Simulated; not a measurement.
# HfNaS2, r2SCAN: a self-consistent calculation at fixed positions

Program: an electronic-structure code (development build), plane waves with its own PAW datasets. The cell is a known structure type with other elements put in, then strained and with its atoms displaced. It was generated, and needn't be a real material.

## Input

Lengths are in Å, energies in eV and positions fractional. Keys for the starting density, mixing and convergence are left out.

```yaml
crystal:
  lattice:
    - [1.709651, 3.091318, -0.057191]
    - [-1.671605, 3.069352, -0.033505]
    - [-1.731126, 0.912242, 7.164258]
  atoms:
    - { symbol: Hf, position: [0.013157, 0.050163, 0.971263] }
    - { symbol: Na, position: [0.541515, 0.923901, 0.46582] }
    - { symbol: S, position: [0.245739, 0.486505, 0.814578] }
    - { symbol: S, position: [0.72404, 0.569844, 0.184035] }
kpoints:
  mp_grid: { grid: [6, 6, 3], shift: [0.5, 0.0, 0.0] }
magnetization:
  spin_polarized: false
scf:
  occupations: { method: fermi_dirac }
  lower_state_search: "off"
hamiltonian:
  pseudopotentials: { kind: paw }
  xc: r2scan
basis:
  ecutwfc: 500
```

## Result

- Free energy: -19038.0397 eV per cell, -4759.5099 eV per atom (its zero depends on the PAW datasets)
- Energy extrapolated to zero smearing: -19038.0089 eV per cell
- Valence electrons: 47
- k-points at the start of the run: 54
- Spin: not polarised

Electrons near each atom are the smooth valence density's integral over a sphere (radii in Å: Hf 1.40, Na 1.40, S 1.32). The spheres may overlap, only waves up to 11 Å⁻¹ are summed, and the values aren't ionic charges.

| Atom | Electrons |
|---|---|
| Hf 1 | 24.62 |
| Na 2 | 8.28 |
| S 3 | 5.94 |
| S 4 | 5.63 |

Long-wave Fourier components of the smooth valence density, as its integral over the cell times exp(-iG·r), in electrons:

| h k l | d, Å | Re | Im |
|---|---|---|---|
| 0 0 1 | 7.165 | 19.6 | 2.50 |
| 0 0 2 | 3.582 | 19.7 | 9.75 |
| 1 1 0 | 3.061 | 8.66 | -8.24 |
| 1 0 0 | 2.941 | 10.4 | 0.24 |
| 1 1 1 | 2.938 | 17.7 | -0.55 |
| 0 1 1 | 2.920 | 11.2 | -6.38 |
| 1 0 -1 | 2.890 | 17.5 | -7.92 |
| 0 1 0 | 2.845 | 17.1 | -1.38 |
| 1 1 -1 | 2.706 | 23.6 | -9.17 |
| 0 1 2 | 2.582 | 22.7 | 5.04 |
| 1 0 1 | 2.578 | 25.2 | 1.56 |
| 1 0 -2 | 2.479 | 6.50 | -2.83 |
| 1 1 2 | 2.470 | 8.09 | -4.13 |
| 0 1 -1 | 2.434 | 5.14 | -8.26 |

This state isn't known to be the ground state.
